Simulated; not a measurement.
# K2As2Mn2, r2SCAN: a self-consistent calculation at fixed positions

Program: an electronic-structure code (development build), plane waves with its own PAW datasets. The cell is a known structure type with other elements put in, at an estimated volume. It was generated, and needn't be a real material.

## Input

Lengths are in Å, energies in eV and positions fractional. Keys for the starting density, mixing and convergence are left out.

```yaml
crystal:
  lattice:
    - [4.257406, 0.0, 0.0]
    - [0.0, 4.257406, 0.0]
    - [0.0, 0.0, 7.65734]
  atoms:
    - { symbol: K, position: [0.0, 0.5, 0.644] }
    - { symbol: K, position: [0.5, 0.0, 0.356] }
    - { symbol: As, position: [0.0, 0.5, 0.182] }
    - { symbol: As, position: [0.5, 0.0, 0.818] }
    - { symbol: Mn, position: [0.0, 0.0, 0.0] }
    - { symbol: Mn, position: [0.5, 0.5, 0.0] }
kpoints:
  mp_grid: { grid: [4, 4, 3], shift: [0.0, 0.0, 0.0] }
magnetization:
  spin_polarized: false
scf:
  occupations: { method: fermi_dirac }
  lower_state_search: "off"
hamiltonian:
  pseudopotentials: { kind: paw }
  xc: r2scan
basis:
  ecutwfc: 500
```

## Result

- Free energy: -20621.6088 eV per cell, -3436.9348 eV per atom (its zero depends on the PAW datasets)
- Energy extrapolated to zero smearing: -20621.4719 eV per cell
- Valence electrons: 78
- k-points at the start of the run: 12
- Spin: not polarised

Electrons near each atom are the smooth valence density's integral over a sphere (radii in Å: K 1.40, As 1.40, Mn 1.40). The spheres may overlap, only waves up to 11 Å⁻¹ are summed, and the values aren't ionic charges.

| Atom | Electrons |
|---|---|
| K 1 | 7.88 |
| K 2 | 7.88 |
| As 3 | 14.20 |
| As 4 | 14.20 |
| Mn 5 | 14.36 |
| Mn 6 | 14.36 |

Long-wave Fourier components of the smooth valence density, as its integral over the cell times exp(-iG·r), in electrons:

| h k l | d, Å | Re | Im |
|---|---|---|---|
| 0 0 1 | 7.657 | 30.0 | 0.00 |
| 0 0 2 | 3.829 | 5.22 | 0.00 |
| 0 1 1 | 3.721 | 0.00 | 11.5 |
| 0 1 -1 | 3.721 | 0.00 | -11.5 |
| 1 0 1 | 3.721 | 0.00 | -11.5 |
| 1 0 -1 | 3.721 | 0.00 | 11.5 |
| 1 1 0 | 3.010 | -9.58 | 0.00 |
| 1 -1 0 | 3.010 | -9.58 | 0.00 |
| 0 1 2 | 2.847 | 0.00 | 23.9 |
| 0 1 -2 | 2.847 | 0.00 | -23.9 |
| 1 0 2 | 2.847 | 0.00 | -23.9 |
| 1 0 -2 | 2.847 | 0.00 | 23.9 |
| 1 1 1 | 2.802 | 17.9 | 0.00 |
| 1 1 -1 | 2.802 | 17.9 | 0.00 |

This state isn't known to be the ground state.
